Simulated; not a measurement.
# Hg8I4O4, a composed functional: a self-consistent calculation at fixed positions

Program: an electronic-structure code (development build), plane waves with its own PAW datasets. The cell is a known structure type with other elements put in, at an estimated volume, with no exact symmetry. It was generated, and needn't be a real material.

## Input

Lengths are in Å, energies in eV and positions fractional. Keys for the starting density, mixing and convergence are left out.

```yaml
crystal:
  lattice:
    - [0.02042877, 6.95600071, 0.0343612]
    - [8.94109014, -3.45224413, -0.11028499]
    - [1.44095792, -0.02836154, -6.67792872]
  atoms:
    - { symbol: Hg, position: [0.768363, 0.817538, 0.788374] }
    - { symbol: Hg, position: [0.871094, 0.158691, 0.747311] }
    - { symbol: Hg, position: [0.245068, 0.159413, 0.218201] }
    - { symbol: Hg, position: [0.085394, 0.889737, 0.261328] }
    - { symbol: Hg, position: [0.313437, 0.488376, 0.784526] }
    - { symbol: Hg, position: [0.833124, 0.480754, 0.749163] }
    - { symbol: Hg, position: [0.625416, 0.508902, 0.165607] }
    - { symbol: Hg, position: [0.102848, 0.466848, 0.305376] }
    - { symbol: I, position: [0.503166, 0.244934, 0.634196] }
    - { symbol: I, position: [0.213065, 0.781855, 0.880143] }
    - { symbol: I, position: [0.56395, 0.768901, 0.353245] }
    - { symbol: I, position: [0.788945, 0.232964, 0.187897] }
    - { symbol: O, position: [0.678156, 0.595446, 0.824209] }
    - { symbol: O, position: [0.071461, 0.408894, 0.670961] }
    - { symbol: O, position: [0.323564, 0.378876, 0.159472] }
    - { symbol: O, position: [0.914511, 0.598876, 0.389056] }
kpoints:
  mp_grid: { grid: [3, 2, 3], shift: [0.5, 0.5, 0.0] }
magnetization:
  spin_polarized: false
scf:
  occupations: { method: fermi_dirac }
  lower_state_search: "off"
hamiltonian:
  pseudopotentials: { kind: paw }
  xc: { exchange: { rpbe: 0.34, pbe: 0.66 }, correlation: lda }
basis:
  ecutwfc: 420
```

## Result

- Free energy: -143904.1422 eV per cell, -8994.0089 eV per atom (its zero depends on the PAW datasets)
- Energy extrapolated to zero smearing: -143904.1382 eV per cell
- Valence electrons: 252
- k-points at the start of the run: 9
- Spin: not polarised

Electrons near each atom are the smooth valence density's integral over a sphere (radii in Å: Hg 1.40, I 1.40, O 0.95). The spheres may overlap, only waves up to 11 Å⁻¹ are summed, and the values aren't ionic charges.

| Atom | Electrons |
|---|---|
| Hg 1 | 18.65 |
| Hg 2 | 18.51 |
| Hg 3 | 18.91 |
| Hg 4 | 18.61 |
| Hg 5 | 18.85 |
| Hg 6 | 18.83 |
| Hg 7 | 18.60 |
| Hg 8 | 18.50 |
| I 9 | 15.17 |
| I 10 | 15.11 |
| I 11 | 15.10 |
| I 12 | 15.16 |
| O 13 | 5.77 |
| O 14 | 5.79 |
| O 15 | 5.73 |
| O 16 | 5.47 |

Long-wave Fourier components of the smooth valence density, as the integral over the cell of the density times exp(-iG·r), in electrons:

| h k l | d, Å | Re | Im |
|---|---|---|---|
| 0 1 0 | 8.730 | -43.2 | -9.62 |
| 0 0 1 | 6.662 | 9.01 | 0.19 |
| 1 0 0 | 6.479 | 17.1 | 11.2 |
| 1 -1 0 | 6.444 | 13.6 | -3.01 |
| 0 1 1 | 5.971 | -6.51 | -5.76 |
| 1 -1 -1 | 4.858 | 27.5 | 6.30 |
| 1 0 1 | 4.824 | -30.2 | -4.29 |
| 0 1 -1 | 4.808 | 3.81 | 16.4 |
| 1 0 -1 | 4.484 | 28.8 | -0.93 |
| 1 1 0 | 4.481 | 6.34 | -6.04 |
| 1 -2 0 | 4.447 | 3.75 | -23.0 |
| 1 -1 1 | 4.435 | -7.85 | -17.6 |
| 0 2 0 | 4.365 | -3.94 | 13.9 |
| 0 2 1 | 4.089 | 4.75 | -3.06 |

This state isn't known to be the ground state.
